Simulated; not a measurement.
# O4Cl2Cd2Bi2, a composed functional: a self-consistent calculation at fixed positions

Program: an electronic-structure code (development build), plane waves with its own PAW datasets. The cell is a known structure type with other elements put in, at an estimated volume, with no exact symmetry. It was generated, and needn't be a real material.

## Input

Lengths are in Å, energies in eV and positions fractional. Keys for the starting density, mixing and convergence are left out.

```yaml
crystal:
  lattice:
    - [7.71605925, 0.01241877, 0.00999795]
    - [0.0067755, 4.21627145, -0.0036387]
    - [-1.2237084, -0.00719972, 6.04777662]
  atoms:
    - { symbol: O, position: [0.861314, 0.2504, 0.501062] }
    - { symbol: O, position: [0.130056, 0.761535, 0.494263] }
    - { symbol: O, position: [0.42066, 0.293077, 0.570446] }
    - { symbol: O, position: [0.607376, 0.735768, 0.440473] }
    - { symbol: Cl, position: [0.822346, 0.727754, 0.03162] }
    - { symbol: Cl, position: [0.147421, 0.27706, 0.939147] }
    - { symbol: Cd, position: [0.908308, 0.701867, 0.661431] }
    - { symbol: Cd, position: [0.074858, 0.270062, 0.319736] }
    - { symbol: Bi, position: [0.595758, 0.220139, 0.304996] }
    - { symbol: Bi, position: [0.401938, 0.757546, 0.690196] }
kpoints:
  mp_grid: { grid: [3, 4, 3], shift: [0.0, 0.0, 0.0] }
magnetization:
  spin_polarized: false
scf:
  occupations: { method: tetrahedron }
  lower_state_search: "off"
hamiltonian:
  pseudopotentials: { kind: paw }
  xc: { exchange: { rpw86: 0.89, pbe: 0.11 }, correlation: pbesol }
basis:
  ecutwfc: 420
```

## Result

- Free energy: -46079.1101 eV per cell, -4607.9110 eV per atom (its zero depends on the PAW datasets)
- Valence electrons: 108
- k-points at the start of the run: 19
- Spin: not polarised

Electrons near each atom are the smooth valence density's integral over a sphere (radii in Å: O 0.95, Cl 1.28, Cd 1.40, Bi 1.40). The spheres may overlap, only waves up to 11 Å⁻¹ are summed, and the values aren't ionic charges.

| Atom | Electrons |
|---|---|
| O 1 | 5.65 |
| O 2 | 5.61 |
| O 3 | 5.65 |
| O 4 | 5.63 |
| Cl 5 | 6.22 |
| Cl 6 | 6.21 |
| Cd 7 | 18.73 |
| Cd 8 | 18.63 |
| Bi 9 | 12.70 |
| Bi 10 | 12.69 |

Long-wave Fourier components of the smooth valence density, as its integral over the cell times exp(-iG·r), in electrons:

| h k l | d, Å | Re | Im |
|---|---|---|---|
| 1 0 0 | 7.565 | 15.2 | 3.24 |
| 0 0 1 | 6.049 | -35.9 | 0.13 |
| 1 0 -1 | 5.257 | -3.08 | -0.37 |
| 1 0 1 | 4.327 | 0.45 | -2.86 |
| 0 1 0 | 4.216 | -7.38 | -0.24 |
| 2 0 0 | 3.782 | 20.4 | 0.15 |
| 1 1 0 | 3.687 | -15.7 | -2.17 |
| 1 -1 0 | 3.679 | 3.26 | 0.71 |
| 2 0 -1 | 3.535 | 24.8 | 0.17 |
| 0 1 -1 | 3.462 | 37.5 | 2.16 |
| 0 1 1 | 3.456 | -32.7 | -5.25 |
| 1 1 -1 | 3.295 | 2.01 | 0.50 |
| 1 -1 -1 | 3.284 | -6.44 | 1.57 |
| 0 0 2 | 3.025 | -5.40 | -1.17 |

This state isn't known to be the ground state.
